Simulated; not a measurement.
# Pt2Si2Tm, PBE: a self-consistent calculation at fixed positions

Program: an electronic-structure code (development build), plane waves with its own PAW datasets. The cell is disordered. It was generated, and needn't be a real material.

## Input

Lengths are in Å, energies in eV and positions fractional. Keys for the starting density, mixing and convergence are left out.

```yaml
crystal:
  lattice:
    - [4.853976, -0.02381, 0.109035]
    - [0.505228, 4.777178, 0.065241]
    - [-0.70777, -0.078503, 4.124508]
  atoms:
    - { symbol: Pt, position: [0.897048, 0.642998, 0.066033] }
    - { symbol: Pt, position: [0.945753, 0.142752, 0.254968] }
    - { symbol: Si, position: [0.672311, 0.315485, 0.682894] }
    - { symbol: Si, position: [0.387983, 0.4229, 0.1954] }
    - { symbol: Tm, position: [0.337045, 0.90362, 0.80513] }
kpoints:
  mp_grid: { grid: [4, 4, 4], shift: [0.5, 0.5, 0.0] }
magnetization:
  spin_polarized: false
scf:
  occupations: { method: fermi_dirac }
  lower_state_search: "off"
hamiltonian:
  pseudopotentials: { kind: paw }
  xc: pbe
basis:
  ecutwfc: 420
```

## Result

- Free energy: -39230.7140 eV per cell, -7846.1428 eV per atom (its zero depends on the PAW datasets)
- Energy extrapolated to zero smearing: -39230.5112 eV per cell
- Valence electrons: 67
- k-points at the start of the run: 32
- Spin: not polarised

Electrons near each atom are the smooth valence density's integral over a sphere (radii in Å: Pt 1.40, Si 1.40, Tm 1.40). The spheres may overlap, only waves up to 11 Å⁻¹ are summed, and the values aren't ionic charges.

| Atom | Electrons |
|---|---|
| Pt 1 | 17.19 |
| Pt 2 | 17.19 |
| Si 3 | 3.58 |
| Si 4 | 3.43 |
| Tm 5 | 20.96 |

Long-wave Fourier components of the smooth valence density, as its integral over the cell times exp(-iG·r), in electrons:

| h k l | d, Å | Re | Im |
|---|---|---|---|
| 0 1 0 | 4.780 | 12.8 | 7.68 |
| 1 0 0 | 4.779 | 12.4 | -2.22 |
| 0 0 1 | 4.140 | 18.1 | -1.91 |
| 1 1 0 | 3.559 | 1.63 | -19.0 |
| 1 0 -1 | 3.382 | -13.0 | 23.7 |
| 1 -1 0 | 3.225 | -11.0 | -8.07 |
| 0 1 -1 | 3.143 | 11.1 | 3.00 |
| 0 1 1 | 3.116 | -15.7 | 20.5 |
| 1 0 1 | 2.926 | 21.8 | -20.1 |
| 1 1 -1 | 2.866 | -20.1 | 1.04 |
| 1 -1 -1 | 2.666 | -16.0 | 5.84 |
| 1 1 1 | 2.558 | 1.61 | -5.63 |
| 1 -1 1 | 2.437 | 5.96 | -25.0 |
| 0 2 0 | 2.390 | 1.00 | -3.12 |

This state isn't known to be the ground state.
